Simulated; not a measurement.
# DyW, a composed functional: a self-consistent calculation at fixed positions

Program: an electronic-structure code (development build), plane waves with its own PAW datasets. The cell is a known structure type with other elements put in, at an estimated volume. It was generated, and needn't be a real material.

## Input

Lengths are in Å, energies in eV and positions fractional. Keys for the starting density, mixing and convergence are left out.

```yaml
crystal:
  lattice:
    - [0.0, 2.769757, 2.769757]
    - [2.769757, 0.0, 2.769757]
    - [2.769757, 2.769757, 0.0]
  atoms:
    - { symbol: Dy, position: [0.0, 0.0, 0.0] }
    - { symbol: W, position: [0.5, 0.5, 0.5] }
kpoints:
  mp_grid: { grid: [3, 3, 3], shift: [0, 0, 0] }
magnetization:
  spin_polarized: false
scf:
  occupations: { method: fermi_dirac }
hamiltonian:
  pseudopotentials: { kind: paw }
  xc: { exchange: pbe, correlation: pbe, exx: { coeff: 0.115 } }
basis:
  ecutwfc: 420
```

## Result

The hybrid ran on the mesh above. Its free energy and density were then corrected to a 6×6×6 mesh, by adding the change that a PBE run showed between the two meshes.

- Free energy: -20979.3560 eV per cell, -10489.6780 eV per atom (its zero depends on the PAW datasets)
- Valence electrons: 34
- Spin: not polarised

Electrons near each atom are the smooth valence density's integral over a sphere (radii in Å: Dy 1.40, W 1.40). The spheres may overlap, only waves up to 11 Å⁻¹ are summed, and the values aren't ionic charges.

| Atom | Electrons |
|---|---|
| Dy 1 | 18.34 |
| W 2 | 12.47 |

Long-wave Fourier components of the smooth valence density, as its integral over the cell times exp(-iG·r), in electrons:

| h k l | d, Å | Re | Im |
|---|---|---|---|
| 0 0 1 | 3.198 | 5.35 | 0.00 |
| 0 1 0 | 3.198 | 5.35 | 0.00 |
| 1 0 0 | 3.198 | 5.35 | 0.00 |
| 1 1 1 | 3.198 | 5.34 | 0.00 |
| 0 1 1 | 2.770 | 18.5 | 0.00 |
| 1 0 1 | 2.770 | 18.5 | 0.00 |
| 1 1 0 | 2.770 | 18.5 | 0.00 |
| 0 1 -1 | 1.958 | 12.0 | 0.00 |
| 1 0 -1 | 1.958 | 12.0 | 0.00 |
| 1 1 2 | 1.958 | 12.1 | 0.00 |
| 1 2 1 | 1.958 | 12.1 | 0.00 |
| 1 -1 0 | 1.958 | 12.0 | 0.00 |
| 2 1 1 | 1.958 | 12.0 | 0.00 |
| 0 1 2 | 1.670 | 4.01 | 0.00 |

A later search on this cell and these settings reached a lower state, so the state above isn't the ground state.
